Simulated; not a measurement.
# Dy2Ru2Sb2O, r2SCAN: a self-consistent calculation at fixed positions

Program: an electronic-structure code (development build), plane waves with its own PAW datasets. The cell is a crystal's, with a point defect. It was generated, and needn't be a real material.

## Input

Lengths are in Å, energies in eV and positions fractional. Keys for the starting density, mixing and convergence are left out.

```yaml
crystal:
  lattice:
    - [4.146708, -0.00438, -0.005842]
    - [-0.004366, 4.130336, 0.00412]
    - [-0.011632, 0.008229, 8.256879]
  atoms:
    - { symbol: Dy, position: [0.236563, 0.259168, 0.143356] }
    - { symbol: Dy, position: [0.769505, 0.744608, 0.871682] }
    - { symbol: Ru, position: [0.758292, 0.253522, 0.492425] }
    - { symbol: Ru, position: [0.256385, 0.742003, 0.499401] }
    - { symbol: Sb, position: [0.2679, 0.231599, 0.672105] }
    - { symbol: Sb, position: [0.740411, 0.741188, 0.333048] }
    - { symbol: O, position: [0.244365, 0.753354, 0.010853] }
kpoints:
  mp_grid: { grid: [4, 4, 2], shift: [0.5, 0.5, 0.0] }
magnetization:
  spin_polarized: false
scf:
  occupations: { method: fermi_dirac, width: 0.0323 }
  lower_state_search: standard
hamiltonian:
  pseudopotentials: { kind: paw }
  xc: r2scan
basis:
  ecutwfc: 500
```

## Result

- Free energy: -46580.0545 eV per cell, -6654.2935 eV per atom (its zero depends on the PAW datasets)
- Energy extrapolated to zero smearing: -46579.9903 eV per cell
- Valence electrons: 108
- k-points at the start of the run: 16
- Spin: not polarised

Electrons near each atom are the smooth valence density's integral over a sphere (radii in Å: Dy 1.40, Ru 1.40, Sb 1.40, O 0.95). The spheres may overlap, only waves up to 11 Å⁻¹ are summed, and the values aren't ionic charges.

| Atom | Electrons |
|---|---|
| Dy 1 | 17.81 |
| Dy 2 | 17.79 |
| Ru 3 | 15.53 |
| Ru 4 | 15.53 |
| Sb 5 | 13.53 |
| Sb 6 | 13.68 |
| O 7 | 5.69 |

Long-wave Fourier components of the smooth valence density, as its integral over the cell times exp(-iG·r), in electrons:

| h k l | d, Å | Re | Im |
|---|---|---|---|
| 0 0 1 | 8.257 | -13.2 | -2.10 |
| 1 0 0 | 4.147 | 1.56 | -5.32 |
| 0 1 0 | 4.130 | -1.50 | 5.34 |
| 0 0 2 | 4.128 | 13.6 | 1.32 |
| 1 0 -1 | 3.710 | 6.14 | -4.18 |
| 1 0 1 | 3.701 | -0.37 | -4.61 |
| 0 1 1 | 3.697 | -3.85 | 7.65 |
| 0 1 -1 | 3.691 | 3.47 | 3.92 |
| 1 0 -2 | 2.930 | 41.2 | -2.62 |
| 1 -1 0 | 2.929 | 18.3 | -1.23 |
| 1 1 0 | 2.923 | -18.6 | -0.83 |
| 0 1 2 | 2.923 | -38.3 | 6.28 |
| 1 0 2 | 2.922 | -39.6 | -0.87 |
| 0 1 -2 | 2.917 | 36.8 | 8.26 |

This state isn't known to be the ground state.
